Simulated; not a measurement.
# Rh4Y2, a composed functional: a self-consistent calculation at fixed positions

Program: an electronic-structure code (development build), plane waves with its own PAW datasets. The cell is a known structure type with other elements put in, at an estimated volume. It was generated, and needn't be a real material.

## Input

Lengths are in Å, energies in eV and positions fractional. Keys for the starting density, mixing and convergence are left out.

```yaml
crystal:
  lattice:
    - [0.0, 3.77620819, 3.77620819]
    - [3.77620819, 0.0, 3.77620819]
    - [3.77620819, 3.77620819, 0.0]
  atoms:
    - { symbol: Rh, position: [0.625, 0.625, 0.625], spin: 1.0 }
    - { symbol: Rh, position: [0.125, 0.625, 0.625], spin: 1.0 }
    - { symbol: Rh, position: [0.625, 0.625, 0.125], spin: 1.0 }
    - { symbol: Rh, position: [0.625, 0.125, 0.625], spin: 1.0 }
    - { symbol: "Y", position: [0.0, 0.0, 0.0], spin: 0.0 }
    - { symbol: "Y", position: [0.25, 0.25, 0.25], spin: 0.0 }
kpoints:
  mp_grid: { grid: [4, 4, 4], shift: [0, 0, 0] }
magnetization:
  spin_polarized: true
scf:
  occupations: { method: fermi_dirac, width: 0.0154 }
hamiltonian:
  pseudopotentials: { kind: paw }
  xc: { exchange: pbe, correlation: pbe, exx: { coeff: 0.441 } }
basis:
  ecutwfc: 420
```

## Result

- Free energy: -33330.9704 eV per cell, -5555.1617 eV per atom (its zero depends on the PAW datasets)
- Energy extrapolated to zero smearing: -33330.9702 eV per cell
- Valence electrons: 90
- k-points at the start of the run: 8
- Spin: collinear
- Total spin moment of the cell: about -0.2 μB

Electrons near each atom are the smooth valence density's integral over a sphere (radii in Å: Rh 1.40, Y 1.40). The spheres may overlap, only waves up to 11 Å⁻¹ are summed, and the values aren't ionic charges. The spin moments are the program's own, from other spheres that don't overlap.

| Atom | Electrons | Spin moment, μB |
|---|---|---|
| Rh 1 | 16.41 | -0.20 |
| Rh 2 | 16.43 | -0.49 |
| Rh 3 | 16.41 | -0.18 |
| Rh 4 | 16.43 | 0.61 |
| Y 5 | 8.82 | 0.01 |
| Y 6 | 8.82 | 0.01 |

Long-wave Fourier components of the smooth valence density, as its integral over the cell times exp(-iG·r), in electrons:

| h k l | d, Å | Re | Im |
|---|---|---|---|
| 0 0 1 | 4.360 | -11.9 | 11.9 |
| 0 1 0 | 4.360 | -11.9 | 11.9 |
| 1 0 0 | 4.360 | -11.9 | 11.9 |
| 1 1 1 | 4.360 | -11.9 | -11.9 |
| 0 1 -1 | 2.670 | 8.84 | 0.00 |
| 1 0 -1 | 2.670 | 8.84 | 0.00 |
| 1 1 2 | 2.670 | 8.83 | 0.00 |
| 1 2 1 | 2.670 | 8.83 | 0.00 |
| 1 -1 0 | 2.670 | 8.77 | 0.00 |
| 2 1 1 | 2.670 | 8.86 | 0.00 |
| 0 1 2 | 2.277 | 14.9 | 14.9 |
| 0 2 1 | 2.277 | 15.0 | 15.0 |
| 1 0 2 | 2.277 | 14.9 | 14.9 |
| 1 1 -1 | 2.277 | 15.0 | -15.0 |

This state isn't known to be the ground state.
